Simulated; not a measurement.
# RbHgH3O6, a composed functional: a self-consistent calculation at fixed positions

Program: an electronic-structure code (development build), plane waves with its own PAW datasets. The cell is a slab in vacuum. It was generated, and needn't be a real material.

## Input

Lengths are in Å, energies in eV and positions fractional. Keys for the starting density, mixing and convergence are left out.

```yaml
crystal:
  lattice:
    - [5.450734, 0.0, 0.0]
    - [0.008768, 5.466807, 0.0]
    - [0.0, 0.0, 12.623775]
  atoms:
    - { symbol: Rb, position: [0.999909, 0.000161, 0.384364] }
    - { symbol: Hg, position: [0.490571, 0.49071, 0.160511] }
    - { symbol: H, position: [0.50222, 0.503219, 0.380215] }
    - { symbol: H, position: [0.990374, 0.496158, 0.172407] }
    - { symbol: H, position: [0.480544, 0.991001, 0.160344] }
    - { symbol: O, position: [0.240968, 0.498338, 0.378281] }
    - { symbol: O, position: [0.758473, 0.502552, 0.387778] }
    - { symbol: O, position: [0.006325, 0.241389, 0.162022] }
    - { symbol: O, position: [0.012144, 0.762003, 0.164678] }
    - { symbol: O, position: [0.505474, 0.005081, 0.04709] }
    - { symbol: O, position: [0.508224, 0.999905, 0.276282] }
kpoints:
  mp_grid: { grid: [4, 4, 1], shift: [0.0, 0.5, 0.0] }
magnetization:
  spin_polarized: false
scf:
  occupations: { method: fermi_dirac }
  lower_state_search: "off"
hamiltonian:
  pseudopotentials: { kind: paw }
  xc: { exchange: { pbe: 0.55, b88: 0.45 }, correlation: lda }
basis:
  ecutwfc: 420
```

## Result

- Free energy: -20725.1206 eV per cell, -1884.1019 eV per atom (its zero depends on the PAW datasets)
- Energy extrapolated to zero smearing: -20724.6673 eV per cell
- Valence electrons: 68
- k-points at the start of the run: 8
- Spin: not polarised

Electrons near each atom are the smooth valence density's integral over a sphere (radii in Å: Rb 1.40, Hg 1.40, H 0.66, O 0.95). The spheres may overlap, only waves up to 11 Å⁻¹ are summed, and the values aren't ionic charges.

| Atom | Electrons |
|---|---|
| Rb 1 | 7.45 |
| Hg 2 | 18.14 |
| H 3 | 0.55 |
| H 4 | 0.54 |
| H 5 | 0.52 |
| O 6 | 5.28 |
| O 7 | 5.28 |
| O 8 | 5.26 |
| O 9 | 5.24 |
| O 10 | 5.23 |
| O 11 | 5.28 |

Long-wave Fourier components of the smooth valence density, as its integral over the cell times exp(-iG·r), in electrons:

| h k l | d, Å | Re | Im |
|---|---|---|---|
| 0 0 1 | 12.624 | 6.33 | -49.9 |
| 0 0 2 | 6.312 | -12.2 | -9.15 |
| 0 1 0 | 5.467 | -10.1 | -1.11 |
| 1 0 0 | 5.451 | -10.2 | -1.18 |
| 0 1 1 | 5.017 | -0.94 | 9.00 |
| 0 1 -1 | 5.017 | 0.62 | -10.6 |
| 1 0 1 | 5.004 | -13.5 | 6.29 |
| 1 0 -1 | 5.004 | -10.9 | -8.23 |
| 0 0 3 | 4.208 | -11.1 | -15.4 |
| 0 1 2 | 4.132 | 4.29 | 6.86 |
| 0 1 -2 | 4.132 | 6.29 | -6.66 |
| 1 0 2 | 4.125 | 1.76 | 12.7 |
| 1 0 -2 | 4.125 | 4.41 | -10.3 |
| 1 1 0 | 3.863 | 9.57 | 2.07 |

This state isn't known to be the ground state.
